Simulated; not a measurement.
# IrCo3N, PBE with spin-orbit coupling: a self-consistent calculation at fixed positions

Program: an electronic-structure code (development build), plane waves with its own PAW datasets. The cell is a known structure type with other elements put in, then strained and with its atoms displaced. It was generated, and needn't be a real material.

## Input

Lengths are in Å, energies in eV and positions fractional. Keys for the starting density, mixing and convergence are left out.

```yaml
crystal:
  lattice:
    - [3.766571, -0.017672, -0.028785]
    - [-0.017672, 3.886747, 0.035886]
    - [-0.028785, 0.035886, 3.707512]
  atoms:
    - { symbol: Ir, position: [0.956021, 0.992477, 0.990185], spin: 1, spin_axis: [0.99996, -0.00469, -0.00764] }
    - { symbol: Co, position: [0.9821, 0.508506, 0.445947], spin: 3, spin_axis: [0.99996, -0.00469, -0.00764] }
    - { symbol: Co, position: [0.487795, 0.032306, 0.448958], spin: 3, spin_axis: [0.99996, -0.00469, -0.00764] }
    - { symbol: Co, position: [0.475659, 0.462447, 0.981482], spin: 3, spin_axis: [0.99996, -0.00469, -0.00764] }
    - { symbol: "N", position: [0.508507, 0.48179, 0.478796] }
kpoints:
  mp_grid: { grid: [5, 5, 5], shift: [0.5, 0.0, 0.0] }
magnetization:
  noncollinear: true
  spin_orbit: true
scf:
  occupations: { method: fermi_dirac, width: 0.0464 }
hamiltonian:
  pseudopotentials: { kind: paw_fr }
  xc: pbe
basis:
  ecutwfc: 420
```

## Result

- Free energy: -27729.1201 eV per cell, -5545.8240 eV per atom (its zero depends on the PAW datasets)
- Energy extrapolated to zero smearing: -27729.0985 eV per cell
- Valence electrons: 73
- k-points at the start of the run: 125
- Spin: spinor wavefunctions
- Total spin moment of the cell: about (2.4, -3.8, -0.2) μB

Electrons near each atom are the smooth valence density's integral over a sphere (radii in Å: Ir 1.40, Co 1.39, N 1.02). The spheres may overlap, only waves up to 11 Å⁻¹ are summed, and the values aren't ionic charges. The spin moments are the program's own, under a smooth weight round each atom that overlaps its neighbours', so an atom can show some of a neighbour's spin and they needn't add up to the total.

| Atom | Electrons | Spin moment (x, y, z), μB |
|---|---|---|
| Ir 1 | 15.99 | 0.26, -0.41, -0.02 |
| Co 2 | 17.46 | 0.66, -1.09, -0.07 |
| Co 3 | 17.45 | 0.69, -1.07, -0.03 |
| Co 4 | 17.52 | 0.69, -1.09, -0.06 |
| N 5 | 5.30 | 0.24, -0.38, -0.02 |

Long-wave Fourier components of the smooth valence density, as its integral over the cell times exp(-iG·r), in electrons:

| h k l | d, Å | Re | Im |
|---|---|---|---|
| 0 1 0 | 3.886 | -5.54 | -5.24 |
| 1 0 0 | 3.766 | -6.03 | 1.86 |
| 0 0 1 | 3.707 | -4.28 | -7.14 |
| 1 -1 0 | 2.717 | 0.34 | -4.77 |
| 0 1 1 | 2.708 | 0.18 | -0.45 |
| 1 1 0 | 2.692 | -1.27 | 8.31 |
| 1 0 -1 | 2.662 | -0.41 | 0.68 |
| 0 1 -1 | 2.657 | 0.67 | -0.18 |
| 1 0 1 | 2.622 | 0.00 | -0.66 |
| 1 -1 -1 | 2.217 | 35.1 | -2.38 |
| 1 1 1 | 2.181 | 32.2 | 12.9 |
| 1 1 -1 | 2.176 | 32.8 | -2.65 |
| 1 -1 1 | 2.166 | 31.3 | 13.0 |
| 0 2 0 | 1.943 | 33.3 | 0.46 |

This state isn't known to be the ground state.
